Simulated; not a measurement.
# HgPt2Br2, r2SCAN: a self-consistent calculation at fixed positions

Program: an electronic-structure code (development build), plane waves with its own PAW datasets. The cell is a known structure type with other elements put in, at an estimated volume. It was generated, and needn't be a real material.

## Input

Lengths are in Å, energies in eV and positions fractional. Keys for the starting density, mixing and convergence are left out.

```yaml
crystal:
  lattice:
    - [4.354818, 4.354818, 0.0]
    - [4.354818, -4.354818, 0.0]
    - [0.0, 0.0, -4.354818]
  atoms:
    - { symbol: Hg, position: [0.0, 0.0, 0.0] }
    - { symbol: Pt, position: [0.25, 0.75, 0.0] }
    - { symbol: Pt, position: [0.75, 0.25, 0.0] }
    - { symbol: Br, position: [0.25, 0.25, 0.5] }
    - { symbol: Br, position: [0.75, 0.75, 0.5] }
kpoints:
  mp_grid: { grid: [3, 3, 4], shift: [0.0, 0.0, 0.5] }
magnetization:
  spin_polarized: false
scf:
  occupations: { method: fermi_dirac }
  lower_state_search: "off"
hamiltonian:
  pseudopotentials: { kind: paw }
  xc: r2scan
basis:
  ecutwfc: 500
```

## Result

- Free energy: -44477.4694 eV per cell, -8895.4939 eV per atom (its zero depends on the PAW datasets)
- Energy extrapolated to zero smearing: -44477.3274 eV per cell
- Valence electrons: 70
- k-points at the start of the run: 8
- Spin: not polarised

Electrons near each atom are the smooth valence density's integral over a sphere (radii in Å: Hg 1.40, Pt 1.40, Br 1.40). The spheres may overlap, only waves up to 11 Å⁻¹ are summed, and the values aren't ionic charges.

| Atom | Electrons |
|---|---|
| Hg 1 | 19.38 |
| Pt 2 | 16.93 |
| Pt 3 | 16.93 |
| Br 4 | 5.90 |
| Br 5 | 5.90 |

Long-wave Fourier components of the smooth valence density, as its integral over the cell times exp(-iG·r), in electrons:

| h k l | d, Å | Re | Im |
|---|---|---|---|
| 0 1 0 | 6.159 | 17.7 | 0.00 |
| 1 0 0 | 6.159 | 17.7 | 0.00 |
| 0 0 1 | 4.355 | 34.3 | 0.00 |
| 1 1 0 | 4.355 | 34.3 | 0.00 |
| 1 -1 0 | 4.355 | -3.02 | 0.00 |
| 0 1 1 | 3.556 | 14.3 | 0.00 |
| 0 1 -1 | 3.556 | 14.3 | 0.00 |
| 1 0 1 | 3.556 | 14.3 | 0.00 |
| 1 0 -1 | 3.556 | 14.3 | 0.00 |
| 0 2 0 | 3.079 | -15.5 | 0.00 |
| 1 1 1 | 3.079 | 41.0 | 0.00 |
| 1 1 -1 | 3.079 | 41.0 | 0.00 |
| 1 -1 1 | 3.079 | -15.5 | 0.00 |
| 1 -1 -1 | 3.079 | -15.5 | 0.00 |

This state isn't known to be the ground state.
